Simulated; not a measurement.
# Ru6As8, PBE: a self-consistent calculation at fixed positions

Program: an electronic-structure code (development build), plane waves with its own PAW datasets. The cell is a known structure type with other elements put in, at an estimated volume. It was generated, and needn't be a real material.

## Input

Lengths are in Å, energies in eV and positions fractional. Keys for the starting density, mixing and convergence are left out.

```yaml
crystal:
  lattice:
    - [-1.791292, 6.805899, 6.967824]
    - [3.582585, 0.0, 0.0]
    - [1.791292, 6.805899, -6.967824]
  atoms:
    - { symbol: Ru, position: [0.678, 0.678, 0.322] }
    - { symbol: Ru, position: [0.322, 0.322, 0.678] }
    - { symbol: As, position: [0.798, 0.298, 0.202] }
    - { symbol: As, position: [0.202, 0.702, 0.798] }
    - { symbol: As, position: [0.112, 0.0, 0.112] }
    - { symbol: As, position: [0.888, 0.0, 0.888] }
    - { symbol: As, position: [0.386, 0.148, 0.09] }
    - { symbol: As, position: [0.91, 0.148, 0.614] }
    - { symbol: As, position: [0.614, 0.852, 0.91] }
    - { symbol: As, position: [0.09, 0.852, 0.386] }
    - { symbol: Ru, position: [0.435, 0.589, 0.257] }
    - { symbol: Ru, position: [0.743, 0.589, 0.565] }
    - { symbol: Ru, position: [0.565, 0.411, 0.743] }
    - { symbol: Ru, position: [0.257, 0.411, 0.435] }
kpoints:
  mp_grid: { grid: [2, 5, 2], shift: [0.5, 0.5, 0.5] }
magnetization:
  spin_polarized: false
scf:
  occupations: { method: fermi_dirac }
  lower_state_search: "off"
hamiltonian:
  pseudopotentials: { kind: paw }
  xc: pbe
basis:
  ecutwfc: 420
```

## Result

- Free energy: -74112.2688 eV per cell, -5293.7335 eV per atom (its zero depends on the PAW datasets)
- Energy extrapolated to zero smearing: -74112.0312 eV per cell
- Valence electrons: 216
- k-points at the start of the run: 8
- Spin: not polarised

Electrons near each atom are the smooth valence density's integral over a sphere (radii in Å: Ru 1.40, As 1.40). The spheres may overlap, only waves up to 11 Å⁻¹ are summed, and the values aren't ionic charges.

| Atom | Electrons |
|---|---|
| Ru 1 | 15.13 |
| Ru 2 | 15.13 |
| As 3 | 13.92 |
| As 4 | 13.92 |
| As 5 | 13.63 |
| As 6 | 13.63 |
| As 7 | 13.97 |
| As 8 | 13.97 |
| As 9 | 13.97 |
| As 10 | 13.97 |
| Ru 11 | 15.11 |
| Ru 12 | 15.11 |
| Ru 13 | 15.11 |
| Ru 14 | 15.11 |

Long-wave Fourier components of the smooth valence density, as its integral over the cell times exp(-iG·r), in electrons:

| h k l | d, Å | Re | Im |
|---|---|---|---|
| 0 0 1 | 9.738 | -9.52 | 0.00 |
| 1 0 0 | 9.738 | -9.52 | 0.00 |
| 1 0 -1 | 6.968 | -3.46 | 0.00 |
| 1 0 1 | 6.806 | -14.0 | 0.00 |
| 0 0 2 | 4.869 | -26.6 | 0.00 |
| 2 0 0 | 4.869 | -26.6 | 0.00 |
| 1 0 -2 | 4.396 | 23.2 | 0.00 |
| 2 0 -1 | 4.396 | 23.2 | 0.00 |
| 1 0 2 | 4.314 | 18.1 | 0.00 |
| 2 0 1 | 4.314 | 18.1 | 0.00 |
| 2 0 -2 | 3.484 | -38.8 | 0.00 |
| 0 1 0 | 3.470 | -4.77 | 0.00 |
| 1 -1 -1 | 3.470 | -4.77 | 0.00 |
| 0 1 1 | 3.465 | 44.0 | 0.00 |

This state isn't known to be the ground state.
